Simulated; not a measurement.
# Hg8Ti8, r2SCAN: a self-consistent calculation at fixed positions

Program: an electronic-structure code (development build), plane waves with its own PAW datasets. The cell is a slab in vacuum. It was generated, and needn't be a real material.

## Input

Lengths are in Å, energies in eV and positions fractional. Keys for the starting density, mixing and convergence are left out.

```yaml
crystal:
  lattice:
    - [3.084809, 0.0, 0.0]
    - [0.018599, -4.253624, 0.0]
    - [0.0, 0.0, 34.887394]
  atoms:
    - { symbol: Hg, position: [0.004736, 0.969788, 0.064878] }
    - { symbol: Hg, position: [0.931045, 0.949451, 0.151253] }
    - { symbol: Hg, position: [0.889009, 0.908571, 0.243643] }
    - { symbol: Hg, position: [0.855858, 0.886397, 0.330683] }
    - { symbol: Hg, position: [0.84795, 0.807161, 0.413057] }
    - { symbol: Hg, position: [0.814251, 0.821056, 0.505359] }
    - { symbol: Hg, position: [0.78504, 0.753732, 0.590719] }
    - { symbol: Hg, position: [0.709823, 0.710364, 0.679527] }
    - { symbol: Ti, position: [0.530135, 0.516122, 0.026759] }
    - { symbol: Ti, position: [0.474264, 0.42652, 0.106138] }
    - { symbol: Ti, position: [0.390051, 0.431936, 0.196014] }
    - { symbol: Ti, position: [0.416823, 0.369122, 0.285534] }
    - { symbol: Ti, position: [0.403362, 0.3649, 0.370367] }
    - { symbol: Ti, position: [0.280251, 0.309507, 0.464303] }
    - { symbol: Ti, position: [0.277951, 0.267553, 0.54843] }
    - { symbol: Ti, position: [0.246841, 0.268886, 0.635651] }
kpoints:
  mp_grid: { grid: [6, 4, 1], shift: [0.0, 0.5, 0.0] }
magnetization:
  spin_polarized: false
scf:
  occupations: { method: fermi_dirac }
  lower_state_search: "off"
hamiltonian:
  pseudopotentials: { kind: paw }
  xc: r2scan
basis:
  ecutwfc: 500
```

## Result

- Free energy: -130654.6206 eV per cell, -8165.9138 eV per atom (its zero depends on the PAW datasets)
- Energy extrapolated to zero smearing: -130654.2563 eV per cell
- Valence electrons: 256
- k-points at the start of the run: 12
- Spin: not polarised

Electrons near each atom are the smooth valence density's integral over a sphere (radii in Å: Hg 1.40, Ti 1.40). The spheres may overlap, only waves up to 11 Å⁻¹ are summed, and the values aren't ionic charges.

| Atom | Electrons |
|---|---|
| Hg 1 | 18.79 |
| Hg 2 | 18.72 |
| Hg 3 | 18.72 |
| Hg 4 | 18.78 |
| Hg 5 | 18.72 |
| Hg 6 | 18.77 |
| Hg 7 | 18.74 |
| Hg 8 | 18.59 |
| Ti 9 | 10.60 |
| Ti 10 | 10.67 |
| Ti 11 | 10.54 |
| Ti 12 | 10.62 |
| Ti 13 | 10.65 |
| Ti 14 | 10.57 |
| Ti 15 | 10.65 |
| Ti 16 | 10.56 |

Long-wave Fourier components of the smooth valence density, as its integral over the cell times exp(-iG·r), in electrons:

| h k l | d, Å | Re | Im |
|---|---|---|---|
| 0 0 1 | 34.887 | -57.9 | -73.5 |
| 0 0 2 | 17.444 | 13.6 | -54.0 |
| 0 0 3 | 11.629 | 13.5 | -6.51 |
| 0 0 4 | 8.722 | -16.8 | -14.1 |
| 0 0 5 | 6.978 | -9.18 | -20.2 |
| 0 0 6 | 5.815 | 6.42 | -14.0 |
| 0 0 7 | 4.984 | -9.24 | 2.97 |
| 0 0 8 | 4.361 | -8.65 | -11.8 |
| 0 1 0 | 4.254 | 20.8 | 38.9 |
| 0 1 1 | 4.222 | -2.28 | -42.7 |
| 0 1 -1 | 4.222 | 2.01 | 3.26 |
| 0 1 2 | 4.133 | 2.46 | -1.69 |
| 0 1 -2 | 4.133 | -9.08 | 1.24 |
| 0 1 3 | 3.995 | -9.05 | 8.69 |

This state isn't known to be the ground state.
